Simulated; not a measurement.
# LuAu6OsBa2, a composed functional: a self-consistent calculation at fixed positions

Program: an electronic-structure code (development build), plane waves with its own PAW datasets. The cell is a known structure type with other elements put in, at an estimated volume. It was generated, and needn't be a real material.

## Input

Lengths are in Å, energies in eV and positions fractional. Keys for the starting density, mixing and convergence are left out.

```yaml
crystal:
  lattice:
    - [0.0, 4.742204, 4.742204]
    - [4.742204, 0.0, 4.742204]
    - [4.742204, 4.742204, 0.0]
  atoms:
    - { symbol: Lu, position: [0.0, 0.0, 0.0] }
    - { symbol: Au, position: [0.7369, 0.2631, 0.2631] }
    - { symbol: Au, position: [0.2631, 0.7369, 0.2631] }
    - { symbol: Au, position: [0.2631, 0.7369, 0.7369] }
    - { symbol: Au, position: [0.7369, 0.2631, 0.7369] }
    - { symbol: Au, position: [0.2631, 0.2631, 0.7369] }
    - { symbol: Au, position: [0.7369, 0.7369, 0.2631] }
    - { symbol: Os, position: [0.5, 0.5, 0.5] }
    - { symbol: Ba, position: [0.25, 0.25, 0.25] }
    - { symbol: Ba, position: [0.75, 0.75, 0.75] }
kpoints:
  mp_grid: { grid: [2, 2, 2], shift: [0, 0, 0] }
magnetization:
  spin_polarized: false
scf:
  occupations: { method: fermi_dirac, width: 0.0614 }
hamiltonian:
  pseudopotentials: { kind: paw }
  xc:
    exchange: pbe
    correlation: pbe
    exx: { coeff: 0.451, omega: 0.169 }
basis:
  ecutwfc: 420
```

## Result

The hybrid ran on the mesh above. Its free energy and density were then corrected to a 4×4×4 mesh, by adding the change that a PBE run showed between the two meshes.

- Free energy: -116955.4511 eV per cell, -11695.5451 eV per atom (its zero depends on the PAW datasets)
- Valence electrons: 175
- k-points at the start of the run: 3
- Spin: not polarised

Electrons near each atom are the smooth valence density's integral over a sphere (radii in Å: Lu 1.40, Au 1.40, Os 1.40, Ba 1.40). The spheres may overlap, only waves up to 11 Å⁻¹ are summed, and the values aren't ionic charges.

| Atom | Electrons |
|---|---|
| Lu 1 | 23.71 |
| Au 2 | 18.36 |
| Au 3 | 18.36 |
| Au 4 | 18.36 |
| Au 5 | 18.36 |
| Au 6 | 18.36 |
| Au 7 | 18.36 |
| Os 8 | 16.60 |
| Ba 9 | 7.39 |
| Ba 10 | 7.39 |

Long-wave Fourier components of the smooth valence density, as its integral over the cell times exp(-iG·r), in electrons:

| h k l | d, Å | Re | Im |
|---|---|---|---|
| 0 0 1 | 5.476 | 0.48 | 0.00 |
| 0 1 0 | 5.476 | 0.48 | 0.00 |
| 1 0 0 | 5.476 | 0.48 | 0.00 |
| 1 1 1 | 5.476 | 0.48 | 0.00 |
| 0 1 1 | 4.742 | 52.8 | 0.00 |
| 1 0 1 | 4.742 | 52.8 | 0.00 |
| 1 1 0 | 4.742 | 52.8 | 0.00 |
| 0 1 -1 | 3.353 | 11.5 | 0.00 |
| 1 0 -1 | 3.353 | 11.5 | 0.00 |
| 1 1 2 | 3.353 | 11.5 | 0.00 |
| 1 2 1 | 3.353 | 11.5 | 0.00 |
| 1 -1 0 | 3.353 | 11.5 | 0.00 |
| 2 1 1 | 3.353 | 11.5 | 0.00 |
| 0 1 2 | 2.860 | 9.83 | 0.00 |

This state isn't known to be the ground state.
